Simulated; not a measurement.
# C6Sn6, a composed functional: a self-consistent calculation at fixed positions

Program: an electronic-structure code (development build), plane waves with its own PAW datasets. The cell is a known structure type with other elements put in, at an estimated volume. It was generated, and needn't be a real material.

## Input

Lengths are in Å, energies in eV and positions fractional. Keys for the starting density, mixing and convergence are left out.

```yaml
crystal:
  lattice:
    - [3.546999, 0.0, 0.0]
    - [-1.7735, 3.071793, 0.0]
    - [0.0, 0.0, 17.385454]
  atoms:
    - { symbol: C, position: [0.0, 0.0, 0.0] }
    - { symbol: C, position: [0.0, 0.0, 0.5] }
    - { symbol: C, position: [0.3333, 0.6667, 0.1667] }
    - { symbol: C, position: [0.6666, 0.3333, 0.6667] }
    - { symbol: C, position: [0.3333, 0.6667, 0.8333] }
    - { symbol: C, position: [0.6666, 0.3333, 0.3333] }
    - { symbol: Sn, position: [0.0, 0.0, 0.125] }
    - { symbol: Sn, position: [0.0, 0.0, 0.625] }
    - { symbol: Sn, position: [0.3333, 0.6667, 0.2917] }
    - { symbol: Sn, position: [0.6666, 0.3333, 0.7917] }
    - { symbol: Sn, position: [0.3333, 0.6667, 0.9583] }
    - { symbol: Sn, position: [0.6666, 0.3333, 0.4583] }
kpoints:
  mp_grid: { grid: [6, 6, 1], shift: [0.0, 0.0, 0.0] }
magnetization:
  spin_polarized: false
scf:
  occupations: { method: fermi_dirac }
  lower_state_search: "off"
hamiltonian:
  pseudopotentials: { kind: paw }
  xc:
    exchange: { pbe: { weight: 1.0, kappa: 0.639, mu: 0.2522 } }
    correlation: pbe
basis:
  ecutwfc: 420
```

## Result

- Free energy: -37777.0378 eV per cell, -3148.0865 eV per atom (its zero depends on the PAW datasets)
- Energy extrapolated to zero smearing: -37777.0372 eV per cell
- Valence electrons: 108
- k-points at the start of the run: 13
- Spin: not polarised

Electrons near each atom are the smooth valence density's integral over a sphere (radii in Å: C 1.06, Sn 1.40). The spheres may overlap, only waves up to 11 Å⁻¹ are summed, and the values aren't ionic charges.

| Atom | Electrons |
|---|---|
| C 1 | 3.85 |
| C 2 | 3.85 |
| C 3 | 3.85 |
| C 4 | 3.85 |
| C 5 | 3.84 |
| C 6 | 3.84 |
| Sn 7 | 12.60 |
| Sn 8 | 12.60 |
| Sn 9 | 12.60 |
| Sn 10 | 12.60 |
| Sn 11 | 12.60 |
| Sn 12 | 12.60 |

Long-wave Fourier components of the smooth valence density, as its integral over the cell times exp(-iG·r), in electrons:

| h k l | d, Å | Re | Im |
|---|---|---|---|
| 0 0 2 | 8.693 | 0.00 | 0.02 |
| 0 1 1 | 3.025 | 10.0 | 14.4 |
| 0 1 -1 | 3.025 | -10.0 | 14.4 |
| 1 -1 1 | 3.025 | 10.0 | 14.4 |
| 1 -1 -1 | 3.025 | -10.0 | 14.4 |
| 1 0 1 | 3.025 | -10.0 | -14.4 |
| 1 0 -1 | 3.025 | 10.0 | -14.4 |
| 0 0 6 | 2.898 | 14.5 | 47.4 |
| 0 1 2 | 2.896 | 7.23 | -23.7 |
| 0 1 -2 | 2.896 | 7.23 | 23.7 |
| 1 0 2 | 2.896 | 7.24 | -23.7 |
| 1 0 -2 | 2.896 | 7.23 | 23.7 |
| 1 -1 2 | 2.896 | 7.24 | -23.7 |
| 1 -1 -2 | 2.896 | 7.23 | 23.7 |

This state isn't known to be the ground state.
